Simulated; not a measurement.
# Na7F8, r2SCAN: a self-consistent calculation at fixed positions

Program: an electronic-structure code (development build), plane waves with its own PAW datasets. The cell is a crystal's, with a point defect. It was generated, and needn't be a real material.

## Input

Lengths are in Å, energies in eV and positions fractional. Keys for the starting density, mixing and convergence are left out.

```yaml
crystal:
  lattice:
    - [0.0, 4.65886761, 4.65886761]
    - [4.65886761, 0.0, 4.65886761]
    - [4.65886761, 4.65886761, 0.0]
  atoms:
    - { symbol: Na, position: [0.0, 0.0, 0.5] }
    - { symbol: Na, position: [0.0, 0.5, 0.0] }
    - { symbol: Na, position: [0.0, 0.5, 0.5] }
    - { symbol: Na, position: [0.5, 0.0, 0.0] }
    - { symbol: Na, position: [0.5, 0.0, 0.5] }
    - { symbol: Na, position: [0.5, 0.5, 0.0] }
    - { symbol: Na, position: [0.5, 0.5, 0.5] }
    - { symbol: F, position: [0.25, 0.25, 0.25] }
    - { symbol: F, position: [0.25, 0.25, 0.75], spin: 0.1667 }
    - { symbol: F, position: [0.25, 0.75, 0.25], spin: 0.1667 }
    - { symbol: F, position: [0.25, 0.75, 0.75], spin: 0.1667 }
    - { symbol: F, position: [0.75, 0.25, 0.25], spin: 0.1667 }
    - { symbol: F, position: [0.75, 0.25, 0.75], spin: 0.1667 }
    - { symbol: F, position: [0.75, 0.75, 0.25], spin: 0.1667 }
    - { symbol: F, position: [0.75, 0.75, 0.75] }
kpoints:
  mp_grid: { grid: [4, 4, 4], shift: [0.0, 0.0, 0.0] }
magnetization:
  spin_polarized: true
scf:
  occupations: { method: fermi_dirac }
hamiltonian:
  pseudopotentials: { kind: paw }
  xc: r2scan
basis:
  ecutwfc: 500
```

## Result

- Free energy: -16915.3947 eV per cell, -1127.6930 eV per atom (its zero depends on the PAW datasets)
- Energy extrapolated to zero smearing: -16915.2568 eV per cell
- Valence electrons: 119
- k-points at the start of the run: 8
- Spin: collinear
- Total spin moment of the cell: about 0.9 μB

Electrons near each atom are the smooth valence density's integral over a sphere (radii in Å: Na 1.40, F 0.96). The spheres may overlap, only waves up to 11 Å⁻¹ are summed, and the values aren't ionic charges. The spin moments are the program's own, from other spheres that don't overlap.

| Atom | Electrons | Spin moment, μB |
|---|---|---|
| Na 1 | 8.40 | 0.00 |
| Na 2 | 8.40 | 0.00 |
| Na 3 | 8.40 | 0.00 |
| Na 4 | 8.40 | 0.00 |
| Na 5 | 8.40 | 0.00 |
| Na 6 | 8.40 | 0.00 |
| Na 7 | 8.41 | 0.00 |
| F 8 | 6.73 | 0.01 |
| F 9 | 6.67 | 0.15 |
| F 10 | 6.67 | 0.15 |
| F 11 | 6.67 | 0.15 |
| F 12 | 6.67 | 0.15 |
| F 13 | 6.67 | 0.15 |
| F 14 | 6.67 | 0.15 |
| F 15 | 6.73 | 0.01 |

Long-wave Fourier components of the smooth valence density, as its integral over the cell times exp(-iG·r), in electrons:

| h k l | d, Å | Re | Im |
|---|---|---|---|
| 0 0 1 | 5.380 | -7.82 | 0.00 |
| 0 1 0 | 5.380 | -7.82 | 0.00 |
| 1 0 0 | 5.380 | -7.82 | 0.00 |
| 1 1 1 | 5.380 | -7.82 | 0.00 |
| 0 1 1 | 4.659 | -7.67 | 0.00 |
| 1 0 1 | 4.659 | -7.67 | 0.00 |
| 1 1 0 | 4.659 | -7.67 | 0.00 |
| 0 1 -1 | 3.294 | -6.84 | 0.00 |
| 1 0 -1 | 3.294 | -6.84 | 0.00 |
| 1 1 2 | 3.294 | -6.84 | 0.00 |
| 1 2 1 | 3.294 | -6.84 | 0.00 |
| 1 -1 0 | 3.294 | -6.84 | 0.00 |
| 2 1 1 | 3.294 | -6.84 | 0.00 |
| 0 1 2 | 2.809 | -6.47 | 0.00 |

This state isn't known to be the ground state.
